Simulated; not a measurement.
# S8Tb4K2Cu2, PBE: a self-consistent calculation at fixed positions

Program: an electronic-structure code (development build), plane waves with its own PAW datasets. The cell is strained, with displaced atoms. It was generated, and needn't be a real material.

## Input

Lengths are in Å, energies in eV and positions fractional. Keys for the starting density, mixing and convergence are left out.

```yaml
crystal:
  lattice:
    - [3.98217, 0.018855, -0.028089]
    - [1.95919, -6.653219, 0.073339]
    - [0.097056, 0.178489, -13.923844]
  atoms:
    - { symbol: S, position: [0.461394, 0.095861, 0.746903] }
    - { symbol: S, position: [0.584476, 0.85368, 0.258348] }
    - { symbol: Tb, position: [0.360895, 0.285504, 0.920291] }
    - { symbol: Tb, position: [0.618031, 0.729297, 0.437198] }
    - { symbol: Tb, position: [0.631391, 0.73746, 0.062408] }
    - { symbol: Tb, position: [0.36221, 0.269235, 0.566036] }
    - { symbol: K, position: [0.10469, 0.778324, 0.738038] }
    - { symbol: K, position: [0.897914, 0.223709, 0.248134] }
    - { symbol: Cu, position: [0.851439, 0.320774, 0.748133] }
    - { symbol: Cu, position: [0.106149, 0.669037, 0.248199] }
    - { symbol: S, position: [0.228123, 0.475924, 0.38899] }
    - { symbol: S, position: [0.737828, 0.517158, 0.895007] }
    - { symbol: S, position: [0.734405, 0.529353, 0.6057] }
    - { symbol: S, position: [0.259729, 0.473033, 0.111535] }
    - { symbol: S, position: [0.985465, 0.000697, 0.995746] }
    - { symbol: S, position: [0.019321, 0.994964, 0.503081] }
kpoints:
  mp_grid: { grid: [5, 3, 2], shift: [0.0, 0.0, 0.0] }
magnetization:
  spin_polarized: false
scf:
  occupations: { method: fermi_dirac }
  lower_state_search: "off"
hamiltonian:
  pseudopotentials: { kind: paw }
  xc: pbe
basis:
  ecutwfc: 420
```

## Result

- Free energy: -63321.4119 eV per cell, -3957.5882 eV per atom (its zero depends on the PAW datasets)
- Energy extrapolated to zero smearing: -63319.8026 eV per cell
- Valence electrons: 180
- k-points at the start of the run: 16
- Spin: not polarised

Electrons near each atom are the smooth valence density's integral over a sphere (radii in Å: S 1.32, Tb 1.40, K 1.40, Cu 1.40). The spheres may overlap, only waves up to 11 Å⁻¹ are summed, and the values aren't ionic charges.

| Atom | Electrons |
|---|---|
| S 1 | 5.38 |
| S 2 | 5.51 |
| Tb 3 | 16.94 |
| Tb 4 | 16.91 |
| Tb 5 | 16.83 |
| Tb 6 | 16.86 |
| K 7 | 7.89 |
| K 8 | 7.84 |
| Cu 9 | 18.47 |
| Cu 10 | 18.80 |
| S 11 | 5.42 |
| S 12 | 5.51 |
| S 13 | 5.43 |
| S 14 | 5.39 |
| S 15 | 5.29 |
| S 16 | 5.34 |

Long-wave Fourier components of the smooth valence density, as its integral over the cell times exp(-iG·r), in electrons:

| h k l | d, Å | Re | Im |
|---|---|---|---|
| 0 0 1 | 13.919 | -1.65 | 2.06 |
| 0 0 2 | 6.960 | -2.55 | 0.05 |
| 0 1 0 | 6.661 | -25.6 | 0.96 |
| 0 1 -1 | 6.070 | -48.9 | -1.54 |
| 0 1 1 | 5.949 | 46.9 | 1.45 |
| 0 1 -2 | 4.875 | 4.80 | 4.66 |
| 0 1 2 | 4.751 | 8.74 | 1.25 |
| 0 0 3 | 4.640 | -1.40 | 2.57 |
| 0 1 -3 | 3.854 | -26.3 | 8.10 |
| 1 0 0 | 3.825 | -4.71 | 2.19 |
| 1 1 0 | 3.805 | -16.8 | 0.94 |
| 0 1 3 | 3.762 | 28.5 | 0.91 |
| 1 0 1 | 3.708 | -4.63 | -2.39 |
| 1 1 1 | 3.676 | 11.1 | 6.83 |

This state isn't known to be the ground state.
